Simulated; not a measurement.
# Tl4O5Mn3, a composed functional: a self-consistent calculation at fixed positions

Program: an electronic-structure code (development build), plane waves with its own PAW datasets. The cell is a stack of two films. It was generated, and needn't be a real material.

## Input

Lengths are in Å, energies in eV and positions fractional. Keys for the starting density, mixing and convergence are left out.

```yaml
crystal:
  lattice:
    - [3.380659, -0.00977, 0.008408]
    - [1.698788, -2.948597, 0.007502]
    - [0.054817, -0.024832, 22.04945]
  atoms:
    - { symbol: Tl, position: [0.173577, 0.801033, 0.581693] }
    - { symbol: Tl, position: [0.83414, 0.50952, 0.084319] }
    - { symbol: Tl, position: [0.164129, 0.778137, 0.242175] }
    - { symbol: Tl, position: [0.814536, 0.440353, 0.416516] }
    - { symbol: O, position: [0.50286, 0.058888, 0.175314] }
    - { symbol: O, position: [0.48659, 0.173223, 0.502274] }
    - { symbol: Mn, position: [0.193114, 0.143588, 0.756055] }
    - { symbol: Mn, position: [0.61075, 0.35165, 0.868045] }
    - { symbol: Mn, position: [0.946015, 0.782127, 0.97328] }
    - { symbol: O, position: [0.582209, 0.433569, 0.706797] }
    - { symbol: O, position: [0.932648, 0.774613, 0.816495] }
    - { symbol: O, position: [0.171479, 0.096347, 0.919421] }
kpoints:
  mp_grid: { grid: [6, 6, 1], shift: [0.5, 0.0, 0.5] }
magnetization:
  spin_polarized: false
scf:
  occupations: { method: cold, width: 0.2946 }
  lower_state_search: "off"
hamiltonian:
  pseudopotentials: { kind: paw }
  xc: { exchange: { slater: 0.82, pbe: 0.18 }, correlation: pbe }
basis:
  ecutwfc: 420
```

## Result

- Free energy: -58716.9605 eV per cell, -4893.0800 eV per atom (its zero depends on the PAW datasets)
- Energy extrapolated to zero smearing: -58716.9588 eV per cell
- Valence electrons: 127
- k-points at the start of the run: 18
- Spin: not polarised

Electrons near each atom are the smooth valence density's integral over a sphere (radii in Å: Tl 1.40, O 0.95, Mn 1.40). The spheres may overlap, only waves up to 11 Å⁻¹ are summed, and the values aren't ionic charges.

| Atom | Electrons |
|---|---|
| Tl 1 | 11.12 |
| Tl 2 | 11.17 |
| Tl 3 | 11.22 |
| Tl 4 | 11.13 |
| O 5 | 5.40 |
| O 6 | 5.37 |
| Mn 7 | 13.99 |
| Mn 8 | 14.30 |
| Mn 9 | 14.15 |
| O 10 | 5.34 |
| O 11 | 5.45 |
| O 12 | 5.49 |

Long-wave Fourier components of the smooth valence density, as its integral over the cell times exp(-iG·r), in electrons:

| h k l | d, Å | Re | Im |
|---|---|---|---|
| 0 0 1 | 22.049 | 17.4 | 17.8 |
| 0 0 2 | 11.025 | 0.81 | 9.86 |
| 0 0 3 | 7.350 | -15.0 | 2.45 |
| 0 0 4 | 5.512 | 8.60 | 6.12 |
| 0 0 5 | 4.410 | 7.57 | 3.27 |
| 0 0 6 | 3.675 | -25.5 | -4.95 |
| 0 0 7 | 3.150 | 10.1 | 5.84 |
| 0 1 0 | 2.944 | -1.07 | -0.55 |
| 1 1 0 | 2.939 | 8.60 | -0.19 |
| 1 0 0 | 2.924 | 11.5 | 0.49 |
| 0 1 1 | 2.919 | 12.6 | 7.88 |
| 0 1 -1 | 2.917 | -12.1 | 0.95 |
| 1 1 1 | 2.915 | -3.82 | 13.8 |
| 1 1 -1 | 2.911 | -5.85 | -0.62 |

This state isn't known to be the ground state.
